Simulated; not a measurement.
# H3K2N2, PBE: a self-consistent calculation at fixed positions

Program: an electronic-structure code (development build), plane waves with its own PAW datasets. The cell is a crystal's, with a point defect. It was generated, and needn't be a real material.

## Input

Lengths are in Å, energies in eV and positions fractional. Keys for the starting density, mixing and convergence are left out.

```yaml
crystal:
  lattice:
    - [4.495847, 0.031245, -0.138444]
    - [0.026598, 3.833446, -0.019994]
    - [-0.803408, -0.035991, 5.848923]
  atoms:
    - { symbol: H, position: [0.696264, 0.555792, 0.108419] }
    - { symbol: H, position: [0.703263, 0.973359, 0.100852] }
    - { symbol: H, position: [0.300917, 0.456095, 0.893939] }
    - { symbol: K, position: [0.232431, 0.273038, 0.303133] }
    - { symbol: K, position: [0.771123, 0.732451, 0.725942] }
    - { symbol: "N", position: [0.297603, 0.263108, 0.767558] }
    - { symbol: "N", position: [0.712931, 0.732644, 0.229387] }
kpoints:
  mp_grid: { grid: [4, 5, 3], shift: [0.0, 0.5, 0.5] }
magnetization:
  spin_polarized: false
scf:
  occupations: { method: cold, width: 0.2527 }
  lower_state_search: "off"
hamiltonian:
  pseudopotentials: { kind: paw }
  xc: pbe
total_charge: 1
basis:
  ecutwfc: 420
```

## Result

- Free energy: -3893.0931 eV per cell, -556.1562 eV per atom (its zero depends on the PAW datasets)
- Energy extrapolated to zero smearing: -3893.0808 eV per cell
- Valence electrons: 30
- k-points at the start of the run: 31
- Spin: not polarised

Electrons near each atom are the smooth valence density's integral over a sphere (radii in Å: H 0.66, K 1.40, N 1.02). The spheres may overlap, only waves up to 11 Å⁻¹ are summed, and the values aren't ionic charges.

| Atom | Electrons |
|---|---|
| H 1 | 1.07 |
| H 2 | 0.72 |
| H 3 | 0.93 |
| K 4 | 7.81 |
| K 5 | 7.82 |
| N 6 | 4.59 |
| N 7 | 4.93 |

Long-wave Fourier components of the smooth valence density, as its integral over the cell times exp(-iG·r), in electrons:

| h k l | d, Å | Re | Im |
|---|---|---|---|
| 0 0 1 | 5.821 | -0.56 | -0.20 |
| 1 0 0 | 4.435 | -1.35 | 0.79 |
| 1 0 -1 | 3.850 | 1.74 | 1.61 |
| 0 1 0 | 3.833 | -2.86 | 0.32 |
| 1 0 1 | 3.275 | -3.43 | 1.53 |
| 0 1 -1 | 3.216 | 2.73 | 1.22 |
| 0 1 1 | 3.187 | -3.00 | 1.07 |
| 1 1 0 | 2.918 | -16.4 | 0.82 |
| 0 0 2 | 2.911 | -14.6 | 0.93 |
| 1 -1 0 | 2.883 | 16.6 | 0.31 |
| 1 1 -1 | 2.740 | 3.86 | 0.23 |
| 1 -1 -1 | 2.693 | -3.98 | 0.15 |
| 1 0 -2 | 2.643 | -6.28 | -0.94 |
| 1 1 1 | 2.494 | -1.05 | 0.35 |

This state isn't known to be the ground state.
